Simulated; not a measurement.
# Ga2Cs2Rb2, a composed functional: a self-consistent calculation at fixed positions

Program: an electronic-structure code (development build), plane waves with its own PAW datasets. The cell is a known structure type with other elements put in, at an estimated volume. It was generated, and needn't be a real material.

## Input

Lengths are in Å, energies in eV and positions fractional. Keys for the starting density, mixing and convergence are left out.

```yaml
crystal:
  lattice:
    - [5.510104, 0.0, 0.0]
    - [-2.755052, 4.771895, 0.0]
    - [0.0, 0.0, 8.952104]
  atoms:
    - { symbol: Ga, position: [0.3333, 0.6667, 0.059] }
    - { symbol: Ga, position: [0.6666, 0.3333, 0.559] }
    - { symbol: Cs, position: [0.3333, 0.6667, 0.444] }
    - { symbol: Cs, position: [0.6666, 0.3333, 0.944] }
    - { symbol: Rb, position: [0.0, 0.0, 0.247] }
    - { symbol: Rb, position: [0.0, 0.0, 0.747] }
kpoints:
  mp_grid: { grid: [4, 4, 2], shift: [0.0, 0.0, 0.0] }
magnetization:
  spin_polarized: false
scf:
  occupations: { method: gaussian, width: 0.0404 }
  lower_state_search: "off"
hamiltonian:
  pseudopotentials: { kind: paw }
  xc: { exchange: { slater: 0.6, rpw86: 0.4 }, correlation: pbe }
basis:
  ecutwfc: 420
```

## Result

- Free energy: -24963.0956 eV per cell, -4160.5159 eV per atom (its zero depends on the PAW datasets)
- Energy extrapolated to zero smearing: -24963.0897 eV per cell
- Valence electrons: 62
- k-points at the start of the run: 14
- Spin: not polarised

Electrons near each atom are the smooth valence density's integral over a sphere (radii in Å: Ga 1.40, Cs 1.40, Rb 1.40). The spheres may overlap, only waves up to 11 Å⁻¹ are summed, and the values aren't ionic charges.

| Atom | Electrons |
|---|---|
| Ga 1 | 11.76 |
| Ga 2 | 11.76 |
| Cs 3 | 6.69 |
| Cs 4 | 6.69 |
| Rb 5 | 7.47 |
| Rb 6 | 7.47 |

Long-wave Fourier components of the smooth valence density, as its integral over the cell times exp(-iG·r), in electrons:

| h k l | d, Å | Re | Im |
|---|---|---|---|
| 0 1 0 | 4.772 | -4.06 | 0.00 |
| 1 0 0 | 4.772 | -4.07 | -0.01 |
| 1 -1 0 | 4.772 | -4.07 | -0.01 |
| 0 0 2 | 4.476 | 11.9 | -8.33 |
| 0 1 1 | 4.211 | 9.54 | 9.14 |
| 0 1 -1 | 4.211 | -9.54 | 9.14 |
| 1 0 1 | 4.211 | -9.54 | -9.14 |
| 1 0 -1 | 4.211 | 9.54 | -9.13 |
| 1 -1 1 | 4.211 | 9.54 | 9.14 |
| 1 -1 -1 | 4.211 | -9.54 | 9.13 |
| 0 1 2 | 3.265 | -18.7 | 3.79 |
| 0 1 -2 | 3.265 | -18.7 | -3.79 |
| 1 0 2 | 3.265 | -18.7 | 3.79 |
| 1 0 -2 | 3.265 | -18.7 | -3.79 |

This state isn't known to be the ground state.
